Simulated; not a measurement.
# Cu8Mg4, r2SCAN: a self-consistent calculation at fixed positions

Program: an electronic-structure code (development build), plane waves with its own PAW datasets. The cell is a slab in vacuum. It was generated, and needn't be a real material.

## Input

Lengths are in Å, energies in eV and positions fractional. Keys for the starting density, mixing and convergence are left out.

```yaml
crystal:
  lattice:
    - [5.147939, 0.0, 0.0]
    - [-2.571893, -4.454436, 0.0]
    - [0.0, 0.0, 18.117914]
  atoms:
    - { symbol: Cu, position: [0.188942, 0.823133, 0.133333] }
    - { symbol: Cu, position: [0.521793, 0.486946, 0.36538] }
    - { symbol: Cu, position: [0.027434, 0.478048, 0.014552] }
    - { symbol: Cu, position: [0.341992, 0.140997, 0.246978] }
    - { symbol: Cu, position: [0.698955, 0.331444, 0.13373] }
    - { symbol: Cu, position: [0.027845, 0.993001, 0.364509] }
    - { symbol: Cu, position: [0.188668, 0.320913, 0.130273] }
    - { symbol: Cu, position: [0.529884, 0.990643, 0.366572] }
    - { symbol: Mg, position: [0.699317, 0.819011, 0.218978] }
    - { symbol: Mg, position: [0.01486, 0.482923, 0.452655] }
    - { symbol: Mg, position: [0.673978, 0.807634, 0.045723] }
    - { symbol: Mg, position: [0.023636, 0.488566, 0.278375] }
kpoints:
  mp_grid: { grid: [4, 4, 1], shift: [0.0, 0.0, 0.0] }
magnetization:
  spin_polarized: false
scf:
  occupations: { method: fermi_dirac, width: 0.0183 }
  lower_state_search: "off"
hamiltonian:
  pseudopotentials: { kind: paw }
  xc: r2scan
basis:
  ecutwfc: 500
```

## Result

- Free energy: -60751.3960 eV per cell, -5062.6163 eV per atom (its zero depends on the PAW datasets)
- Energy extrapolated to zero smearing: -60751.3920 eV per cell
- Valence electrons: 192
- k-points at the start of the run: 10
- Spin: not polarised

Electrons near each atom are the smooth valence density's integral over a sphere (radii in Å: Cu 1.40, Mg 1.40). The spheres may overlap, only waves up to 11 Å⁻¹ are summed, and the values aren't ionic charges.

| Atom | Electrons |
|---|---|
| Cu 1 | 18.52 |
| Cu 2 | 18.44 |
| Cu 3 | 18.24 |
| Cu 4 | 18.52 |
| Cu 5 | 18.51 |
| Cu 6 | 18.46 |
| Cu 7 | 18.52 |
| Cu 8 | 18.43 |
| Mg 9 | 8.88 |
| Mg 10 | 8.70 |
| Mg 11 | 8.74 |
| Mg 12 | 8.87 |

Long-wave Fourier components of the smooth valence density, as its integral over the cell times exp(-iG·r), in electrons:

| h k l | d, Å | Re | Im |
|---|---|---|---|
| 0 0 1 | 18.118 | 19.9 | -130 |
| 0 0 2 | 9.059 | -14.0 | -4.28 |
| 0 0 3 | 6.039 | 17.0 | -47.9 |
| 0 0 4 | 4.529 | -47.5 | -6.71 |
| 1 0 0 | 4.458 | 7.88 | -16.4 |
| 1 -1 0 | 4.456 | -9.95 | -11.4 |
| 0 1 0 | 4.454 | -7.06 | -15.9 |
| 1 0 1 | 4.329 | 3.94 | 1.81 |
| 1 0 -1 | 4.329 | 33.9 | -13.5 |
| 1 -1 1 | 4.327 | -35.9 | -1.12 |
| 1 -1 -1 | 4.327 | -0.54 | 8.43 |
| 0 1 1 | 4.326 | -34.9 | -12.5 |
| 0 1 -1 | 4.326 | -5.27 | 6.24 |
| 1 0 2 | 4.000 | 13.3 | -4.63 |

This state isn't known to be the ground state.
